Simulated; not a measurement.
# Mg2Mn2Ge2, r2SCAN: a self-consistent calculation at fixed positions

Program: an electronic-structure code (development build), plane waves with its own PAW datasets. The cell is strained, with displaced atoms. It was generated, and needn't be a real material.

## Input

Lengths are in Å, energies in eV and positions fractional. Keys for the starting density, mixing and convergence are left out.

```yaml
crystal:
  lattice:
    - [4.079805, 0.068624, 0.028858]
    - [0.068624, 4.030658, -0.019112]
    - [0.047695, -0.031589, 6.79123]
  atoms:
    - { symbol: Mg, position: [0.015378, 0.468598, 0.176265] }
    - { symbol: Mg, position: [0.486, 0.958332, 0.816999] }
    - { symbol: Mn, position: [0.006417, 0.036261, 0.990594] }
    - { symbol: Mn, position: [0.464577, 0.486524, 0.004318] }
    - { symbol: Ge, position: [0.009825, 0.490761, 0.735736] }
    - { symbol: Ge, position: [0.482496, 0.005623, 0.282804] }
kpoints:
  mp_grid: { grid: [5, 5, 3], shift: [0.0, 0.0, 0.0] }
magnetization:
  spin_polarized: false
scf:
  occupations: { method: tetrahedron }
  lower_state_search: "off"
hamiltonian:
  pseudopotentials: { kind: paw }
  xc: r2scan
basis:
  ecutwfc: 500
```

## Result

- Free energy: -20260.7825 eV per cell, -3376.7971 eV per atom (its zero depends on the PAW datasets)
- Valence electrons: 78
- k-points at the start of the run: 38
- Spin: not polarised

Electrons near each atom are the smooth valence density's integral over a sphere (radii in Å: Mg 1.40, Mn 1.40, Ge 1.40). The spheres may overlap, only waves up to 11 Å⁻¹ are summed, and the values aren't ionic charges.

| Atom | Electrons |
|---|---|
| Mg 1 | 9.66 |
| Mg 2 | 9.45 |
| Mn 3 | 14.80 |
| Mn 4 | 14.79 |
| Ge 5 | 12.87 |
| Ge 6 | 12.75 |

Long-wave Fourier components of the smooth valence density, as its integral over the cell times exp(-iG·r), in electrons:

| h k l | d, Å | Re | Im |
|---|---|---|---|
| 0 0 1 | 6.790 | 31.8 | 0.82 |
| 1 0 0 | 4.078 | 0.34 | -6.62 |
| 0 1 0 | 4.029 | -0.39 | -4.33 |
| 1 0 1 | 3.518 | 1.16 | 4.76 |
| 0 1 -1 | 3.480 | 0.96 | 3.17 |
| 1 0 -1 | 3.474 | 2.32 | -11.4 |
| 0 1 1 | 3.450 | -4.55 | -9.70 |
| 0 0 2 | 3.395 | -6.57 | 2.60 |
| 1 1 0 | 2.916 | -12.8 | -3.40 |
| 1 -1 0 | 2.818 | -11.9 | 6.23 |
| 1 1 1 | 2.682 | 16.5 | -0.45 |
| 1 1 -1 | 2.676 | 14.4 | -1.13 |
| 1 0 2 | 2.628 | 0.13 | -14.3 |
| 1 -1 1 | 2.619 | 14.0 | 4.45 |

This state isn't known to be the ground state.
